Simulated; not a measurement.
# CCl2H2, B3LYP: a self-consistent calculation at fixed positions

Program: an electronic-structure code (development build), plane waves with its own PAW datasets. The system is an isolated atom, molecule or cluster in a periodic box.

## Input

Lengths are in Å, energies in eV and positions fractional. Keys for the starting density, mixing and convergence are left out.

```yaml
crystal:
  lattice:
    - [10.549564, 0.0, 0.0]
    - [0.0, 10.411236, 0.0]
    - [0.0, 0.0, 11.031883]
  atoms:
    - { symbol: C, position: [0.507891177, 0.523698769, 0.506863408] }
    - { symbol: Cl, position: [0.433953852, 0.409311407, 0.613716199] }
    - { symbol: H, position: [0.548346722, 0.590688593, 0.54002034] }
    - { symbol: H, position: [0.596055573, 0.457375887, 0.448617284] }
    - { symbol: Cl, position: [0.403944427, 0.558113728, 0.386283801] }
kpoints:
  mp_grid: { grid: [1, 1, 1], shift: [0, 0, 0] }
magnetization:
  spin_polarized: false
scf:
  occupations: { method: fixed }
hamiltonian:
  pseudopotentials: { kind: paw }
  xc: b3lyp
basis:
  ecutwfc: 420
```

## Result

- Free energy: -2453.5139 eV per cell, -490.7028 eV per atom (its zero depends on the PAW datasets)
- Valence electrons: 20
- k-points at the start of the run: 1
- Spin: not polarised

Electrons near each atom are the smooth valence density's integral over a sphere (radii in Å: C 1.06, Cl 1.28, H 0.66). The spheres may overlap, only waves up to 11 Å⁻¹ are summed, and the values aren't ionic charges.

| Atom | Electrons |
|---|---|
| C 1 | 4.31 |
| Cl 2 | 6.25 |
| H 3 | 1.17 |
| H 4 | 0.66 |
| Cl 5 | 6.35 |

Long-wave Fourier components of the smooth valence density, as its integral over the cell times exp(-iG·r), in electrons:

| h k l | d, Å | Re | Im |
|---|---|---|---|
| 0 0 1 | 11.032 | -15.6 | 0.10 |
| 1 0 0 | 10.550 | -17.0 | -5.53 |
| 0 1 0 | 10.411 | -17.2 | -0.44 |
| 1 0 1 | 7.625 | 12.8 | 3.28 |
| 1 0 -1 | 7.625 | 14.0 | 4.28 |
| 0 1 1 | 7.572 | 17.0 | 0.41 |
| 0 1 -1 | 7.572 | 10.0 | -0.15 |
| 1 1 0 | 7.410 | 14.5 | 5.09 |
| 1 -1 0 | 7.410 | 14.7 | 4.11 |
| 1 1 1 | 6.151 | -13.7 | -4.83 |
| 1 1 -1 | 6.151 | -9.21 | -1.75 |
| 1 -1 1 | 6.151 | -8.12 | -1.17 |
| 1 -1 -1 | 6.151 | -15.2 | -4.72 |
| 0 0 2 | 5.516 | 6.31 | -0.16 |

This state isn't known to be the ground state.
